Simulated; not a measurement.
# F12Rb, r2SCAN: a self-consistent calculation at fixed positions

Program: an electronic-structure code (development build), plane waves with its own PAW datasets. The system is an isolated atom, molecule or cluster in a periodic box.

## Input

Lengths are in Å, energies in eV and positions fractional. Keys for the starting density, mixing and convergence are left out.

```yaml
crystal:
  lattice:
    - [14.074955, 0.0, 0.0]
    - [0.0, 14.399435, 0.0]
    - [0.0, 0.0, 15.113104]
  atoms:
    - { symbol: F, position: [0.5290328, 0.301765481, 0.589521326] }
    - { symbol: F, position: [0.334889081, 0.347711901, 0.491555811] }
    - { symbol: F, position: [0.498050215, 0.473443352, 0.712484447] }
    - { symbol: F, position: [0.3087223, 0.523313476, 0.607405178] }
    - { symbol: F, position: [0.531145872, 0.322698064, 0.370310772] }
    - { symbol: F, position: [0.6912777, 0.447692987, 0.602529839] }
    - { symbol: F, position: [0.689316353, 0.474483808, 0.39881726] }
    - { symbol: F, position: [0.310332055, 0.550250764, 0.395516121] }
    - { symbol: F, position: [0.494572992, 0.521263187, 0.287515553] }
    - { symbol: F, position: [0.467834249, 0.674451805, 0.623061457] }
    - { symbol: F, position: [0.662627591, 0.652872352, 0.510278423] }
    - { symbol: F, position: [0.467713726, 0.698234519, 0.4095468] }
    - { symbol: Rb, position: [0.496593195, 0.497782987, 0.501520004] }
kpoints:
  mp_grid: { grid: [1, 1, 1], shift: [0.0, 0.0, 0.0] }
magnetization:
  spin_polarized: true
scf:
  occupations: { method: fermi_dirac, width: 0.0153 }
hamiltonian:
  pseudopotentials: { kind: paw }
  xc: r2scan
basis:
  ecutwfc: 500
```

## Result

- Free energy: -12956.8661 eV per cell, -996.6820 eV per atom (its zero depends on the PAW datasets)
- Energy extrapolated to zero smearing: -12956.8656 eV per cell
- Valence electrons: 93
- k-points at the start of the run: 1
- Spin: collinear
- Total spin moment of the cell: about 11.0 μB

Electrons near each atom are the smooth valence density's integral over a sphere (radii in Å: F 0.96, Rb 1.40). The spheres may overlap, only waves up to 11 Å⁻¹ are summed, and the values aren't ionic charges. The spin moments are the program's own, from other spheres that don't overlap.

| Atom | Electrons | Spin moment, μB |
|---|---|---|
| F 1 | 6.29 | 0.93 |
| F 2 | 6.31 | 0.90 |
| F 3 | 6.30 | 0.93 |
| F 4 | 6.32 | 0.88 |
| F 5 | 6.30 | 0.92 |
| F 6 | 6.30 | 0.92 |
| F 7 | 6.32 | 0.88 |
| F 8 | 6.30 | 0.92 |
| F 9 | 6.29 | 0.93 |
| F 10 | 6.31 | 0.90 |
| F 11 | 6.30 | 0.91 |
| F 12 | 6.29 | 0.94 |
| Rb 13 | 7.43 | -0.01 |

Long-wave Fourier components of the smooth valence density, as its integral over the cell times exp(-iG·r), in electrons:

| h k l | d, Å | Re | Im |
|---|---|---|---|
| 0 0 1 | 15.113 | -69.0 | 0.08 |
| 0 1 0 | 14.399 | -67.5 | -0.57 |
| 1 0 0 | 14.075 | -66.6 | -0.75 |
| 0 1 1 | 10.425 | 49.1 | 0.00 |
| 0 1 -1 | 10.425 | 47.2 | 0.43 |
| 1 0 1 | 10.300 | 46.7 | 0.41 |
| 1 0 -1 | 10.300 | 47.2 | 0.18 |
| 1 1 0 | 10.065 | 46.8 | 1.07 |
| 1 -1 0 | 10.065 | 44.3 | 0.27 |
| 1 1 1 | 8.377 | -29.8 | -0.42 |
| 1 1 -1 | 8.377 | -28.6 | -0.11 |
| 1 -1 1 | 8.377 | -31.0 | 0.03 |
| 1 -1 -1 | 8.377 | -31.4 | -0.37 |
| 0 0 2 | 7.557 | 21.4 | -0.38 |

This state isn't known to be the ground state.
